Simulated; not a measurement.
# VF3K, a composed functional: a self-consistent calculation at fixed positions

Program: an electronic-structure code (development build), plane waves with its own PAW datasets. The cell is strained, with displaced atoms. It was generated, and needn't be a real material.

## Input

Lengths are in Å, energies in eV and positions fractional. Keys for the starting density, mixing and convergence are left out.

```yaml
crystal:
  lattice:
    - [4.137186, 0.103309, -0.004299]
    - [0.103309, 4.087469, -0.000577]
    - [-0.004299, -0.000577, 4.093374]
  atoms:
    - { symbol: V, position: [0.515197, 0.486769, 0.537586], spin: 2.0 }
    - { symbol: F, position: [0.48497, 0.556209, 0.997325] }
    - { symbol: F, position: [0.998384, 0.485707, 0.503665] }
    - { symbol: F, position: [0.513173, 0.024612, 0.494529] }
    - { symbol: K, position: [0.017629, 0.930814, 0.021637] }
kpoints:
  mp_grid: { grid: [3, 3, 3], shift: [0, 0, 0] }
magnetization:
  spin_polarized: true
scf:
  occupations: { method: methfessel_paxton, width: 0.1046 }
hamiltonian:
  pseudopotentials: { kind: paw }
  xc:
    exchange: pbe
    correlation: pbe
    exx: { coeff: 0.133, omega: 0.117 }
basis:
  ecutwfc: 420
```

## Result

The hybrid ran on the mesh above. Its free energy and density were then corrected to a 4×5×5 mesh, by adding the change that a PBE run showed between the two meshes.

- Free energy: -6880.0121 eV per cell, -1376.0024 eV per atom (its zero depends on the PAW datasets)
- Valence electrons: 43
- k-points at the start of the run: 14
- Spin: collinear
- Total spin moment of the cell: about 3.0 μB

Electrons near each atom are the smooth valence density's integral over a sphere (radii in Å: V 1.40, F 0.96, K 1.40). The spheres may overlap, only waves up to 11 Å⁻¹ are summed, and the values aren't ionic charges. The spin moments are the program's own, from other spheres that don't overlap.

| Atom | Electrons | Spin moment, μB |
|---|---|---|
| V 1 | 12.61 | 2.08 |
| F 2 | 6.79 | 0.03 |
| F 3 | 6.76 | 0.03 |
| F 4 | 6.78 | 0.04 |
| K 5 | 7.87 | 0.00 |

Long-wave Fourier components of the smooth valence density, as its integral over the cell times exp(-iG·r), in electrons:

| h k l | d, Å | Re | Im |
|---|---|---|---|
| 1 0 0 | 4.133 | -9.81 | 0.24 |
| 0 0 1 | 4.093 | -9.63 | 1.50 |
| 0 1 0 | 4.084 | -10.0 | 2.49 |
| 1 1 0 | 2.981 | 7.62 | 0.84 |
| 1 0 -1 | 2.912 | 7.61 | 0.05 |
| 1 0 1 | 2.905 | 7.11 | -4.70 |
| 0 1 -1 | 2.891 | 6.88 | 8.84 |
| 0 1 1 | 2.891 | 7.70 | 2.99 |
| 1 -1 0 | 2.835 | 6.19 | -1.57 |
| 1 1 -1 | 2.412 | 10.6 | -1.85 |
| 1 1 1 | 2.408 | 11.1 | 0.77 |
| 1 -1 -1 | 2.332 | 10.1 | -0.04 |
| 1 -1 1 | 2.329 | 10.1 | 2.53 |
| 2 0 0 | 2.067 | 21.3 | -1.64 |

This state isn't known to be the ground state.
